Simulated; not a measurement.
# Bi4S4, Hartree-Fock: a self-consistent calculation at fixed positions

Program: an electronic-structure code (development build), plane waves with its own PAW datasets. The cell is a known structure type with other elements put in, at an estimated volume. It was generated, and needn't be a real material.

## Input

Lengths are in Å, energies in eV and positions fractional. Keys for the starting density, mixing and convergence are left out.

```yaml
crystal:
  lattice:
    - [4.127641, 0.0, 0.0]
    - [0.0, 4.490625, 0.0]
    - [0.0, 0.0, 11.594732]
  atoms:
    - { symbol: Bi, position: [0.25, 0.115, 0.118] }
    - { symbol: Bi, position: [0.25, 0.385, 0.618] }
    - { symbol: Bi, position: [0.75, 0.885, 0.882] }
    - { symbol: Bi, position: [0.75, 0.615, 0.382] }
    - { symbol: S, position: [0.75, 0.522, 0.15] }
    - { symbol: S, position: [0.75, 0.978, 0.65] }
    - { symbol: S, position: [0.25, 0.478, 0.85] }
    - { symbol: S, position: [0.25, 0.022, 0.35] }
kpoints:
  mp_grid: { grid: [3, 3, 1], shift: [0, 0, 0] }
magnetization:
  spin_polarized: false
scf:
  occupations: { method: gaussian, width: 0.0161 }
hamiltonian:
  pseudopotentials: { kind: paw }
  xc: hf
basis:
  ecutwfc: 420
```

## Result

The hybrid ran on the mesh above. Its free energy and density were then corrected to a 4×4×2 mesh, by adding the change that a PBE run showed between the two meshes.

- Free energy: -52587.7679 eV per cell, -6573.4710 eV per atom (its zero depends on the PAW datasets)
- Valence electrons: 84
- k-points at the start of the run: 4
- Spin: not polarised

Electrons near each atom are the smooth valence density's integral over a sphere (radii in Å: Bi 1.40, S 1.32). The spheres may overlap, only waves up to 11 Å⁻¹ are summed, and the values aren't ionic charges.

| Atom | Electrons |
|---|---|
| Bi 1 | 12.54 |
| Bi 2 | 12.54 |
| Bi 3 | 12.54 |
| Bi 4 | 12.54 |
| S 5 | 5.28 |
| S 6 | 5.28 |
| S 7 | 5.28 |
| S 8 | 5.28 |

Long-wave Fourier components of the smooth valence density, as its integral over the cell times exp(-iG·r), in electrons:

| h k l | d, Å | Re | Im |
|---|---|---|---|
| 0 0 2 | 5.797 | -1.65 | 0.00 |
| 0 1 1 | 4.188 | 13.6 | 0.00 |
| 0 1 -1 | 4.188 | 13.6 | 0.00 |
| 0 1 2 | 3.550 | -22.2 | 0.00 |
| 0 1 -2 | 3.550 | 22.2 | 0.00 |
| 1 0 2 | 3.362 | -22.7 | 0.00 |
| 1 0 -2 | 3.362 | 22.7 | 0.00 |
| 1 1 0 | 3.039 | -22.3 | 0.00 |
| 1 -1 0 | 3.039 | 22.3 | 0.00 |
| 1 1 1 | 2.940 | -23.7 | 0.00 |
| 1 1 -1 | 2.940 | 23.7 | 0.00 |
| 1 -1 1 | 2.940 | -23.7 | 0.00 |
| 1 -1 -1 | 2.940 | 23.7 | 0.00 |
| 0 1 3 | 2.929 | -4.20 | 0.00 |

This state isn't known to be the ground state.
